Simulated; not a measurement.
# O8P2Hf2, PBE: a self-consistent calculation at fixed positions

Program: an electronic-structure code (development build), plane waves with its own PAW datasets. The cell is a known structure type with other elements put in, then strained and with its atoms displaced. It was generated, and needn't be a real material.

## Input

Lengths are in Å, energies in eV and positions fractional. Keys for the starting density, mixing and convergence are left out.

```yaml
crystal:
  lattice:
    - [2.687253, 3.991879, 0.050669]
    - [2.841238, -4.095012, -0.049525]
    - [-0.00137, -0.08039, -6.739755]
  atoms:
    - { symbol: O, position: [0.705137, 0.778969, 0.746629] }
    - { symbol: O, position: [0.289476, 0.216207, 0.246252] }
    - { symbol: O, position: [0.774812, 0.704249, 0.245314] }
    - { symbol: O, position: [0.224998, 0.296127, 0.754426] }
    - { symbol: P, position: [0.355346, 0.652039, 0.751642] }
    - { symbol: P, position: [0.649187, 0.349179, 0.252492] }
    - { symbol: Hf, position: [0.002074, 0.001155, 0.994107] }
    - { symbol: Hf, position: [0.004949, 0.000814, 0.499823] }
    - { symbol: O, position: [0.247643, 0.762342, 0.952327] }
    - { symbol: O, position: [0.75922, 0.245387, 0.448211] }
    - { symbol: O, position: [0.75518, 0.239678, 0.054383] }
    - { symbol: O, position: [0.236064, 0.760218, 0.547587] }
kpoints:
  mp_grid: { grid: [4, 4, 3], shift: [0.0, 0.5, 0.5] }
magnetization:
  spin_polarized: false
scf:
  occupations: { method: fermi_dirac }
  lower_state_search: "off"
hamiltonian:
  pseudopotentials: { kind: paw }
  xc: pbe
basis:
  ecutwfc: 420
```

## Result

- Free energy: -37502.1435 eV per cell, -3125.1786 eV per atom (its zero depends on the PAW datasets)
- Energy extrapolated to zero smearing: -37502.0976 eV per cell
- Valence electrons: 110
- k-points at the start of the run: 24
- Spin: not polarised

Electrons near each atom are the smooth valence density's integral over a sphere (radii in Å: O 0.95, P 1.39, Hf 1.40). The spheres may overlap, only waves up to 11 Å⁻¹ are summed, and the values aren't ionic charges.

| Atom | Electrons |
|---|---|
| O 1 | 5.91 |
| O 2 | 5.87 |
| O 3 | 5.81 |
| O 4 | 5.82 |
| P 5 | 8.15 |
| P 6 | 8.40 |
| Hf 7 | 24.35 |
| Hf 8 | 24.41 |
| O 9 | 5.86 |
| O 10 | 5.93 |
| O 11 | 5.87 |
| O 12 | 5.89 |

Long-wave Fourier components of the smooth valence density, as its integral over the cell times exp(-iG·r), in electrons:

| h k l | d, Å | Re | Im |
|---|---|---|---|
| 0 0 1 | 6.738 | 0.28 | 0.46 |
| 0 1 0 | 4.643 | 39.6 | -0.23 |
| 1 0 0 | 4.483 | 38.7 | -0.93 |
| 1 -1 0 | 4.040 | 36.9 | -0.92 |
| 0 1 1 | 3.847 | -10.2 | 0.45 |
| 0 1 -1 | 3.800 | 10.3 | -0.82 |
| 1 0 -1 | 3.757 | -10.5 | -0.46 |
| 1 0 1 | 3.708 | 9.54 | 0.58 |
| 1 -1 -1 | 3.503 | 11.8 | -0.39 |
| 1 -1 1 | 3.429 | -11.1 | 1.70 |
| 0 0 2 | 3.369 | 29.7 | 0.95 |
| 1 1 0 | 2.763 | 35.4 | -1.41 |
| 0 1 2 | 2.744 | 36.0 | 1.15 |
| 1 0 -2 | 2.712 | 34.8 | -2.19 |

This state isn't known to be the ground state.
